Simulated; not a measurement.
# Pt2Ge, PBE: a self-consistent calculation at fixed positions

Program: an electronic-structure code (development build), plane waves with its own PAW datasets. The cell is a known structure type with other elements put in, at an estimated volume. It was generated, and needn't be a real material.

## Input

Lengths are in Å, energies in eV and positions fractional. Keys for the starting density, mixing and convergence are left out.

```yaml
crystal:
  lattice:
    - [0.0, 4.002396, 0.0]
    - [4.002396, 0.0, 0.0]
    - [2.001198, 2.001198, -3.02258]
  atoms:
    - { symbol: Pt, position: [0.75, 0.25, 0.5] }
    - { symbol: Pt, position: [0.25, 0.75, 0.5] }
    - { symbol: Ge, position: [0.0, 0.0, 0.0] }
kpoints:
  mp_grid: { grid: [5, 5, 6], shift: [0.0, 0.0, 0.5] }
magnetization:
  spin_polarized: false
scf:
  occupations: { method: fermi_dirac }
  lower_state_search: "off"
hamiltonian:
  pseudopotentials: { kind: paw }
  xc: pbe
basis:
  ecutwfc: 420
```

## Result

- Free energy: -29342.0875 eV per cell, -9780.6958 eV per atom (its zero depends on the PAW datasets)
- Energy extrapolated to zero smearing: -29342.0701 eV per cell
- Valence electrons: 50
- k-points at the start of the run: 45
- Spin: not polarised

Electrons near each atom are the smooth valence density's integral over a sphere (radii in Å: Pt 1.40, Ge 1.40). The spheres may overlap, only waves up to 11 Å⁻¹ are summed, and the values aren't ionic charges.

| Atom | Electrons |
|---|---|
| Pt 1 | 17.18 |
| Pt 2 | 17.18 |
| Ge 3 | 13.64 |

Long-wave Fourier components of the smooth valence density, as the integral over the cell of the density times exp(-iG·r), in electrons:

| h k l | d, Å | Re | Im |
|---|---|---|---|
| 0 1 0 | 3.337 | 10.2 | 0.00 |
| 0 1 1 | 3.337 | 10.2 | 0.00 |
| 1 0 0 | 3.337 | 10.2 | 0.00 |
| 1 0 1 | 3.337 | 10.2 | 0.00 |
| 0 0 1 | 3.023 | -12.1 | 0.00 |
| 1 1 1 | 2.830 | -11.2 | 0.00 |
| 1 -1 0 | 2.830 | -11.2 | 0.00 |
| 1 1 0 | 2.066 | 20.9 | 0.00 |
| 1 1 2 | 2.066 | 20.9 | 0.00 |
| 1 -1 1 | 2.066 | 20.9 | 0.00 |
| 1 -1 -1 | 2.066 | 20.9 | 0.00 |
| 0 2 1 | 2.001 | 20.1 | 0.00 |
| 2 0 1 | 2.001 | 20.1 | 0.00 |
| 0 1 2 | 1.800 | 6.58 | 0.00 |

This state isn't known to be the ground state.
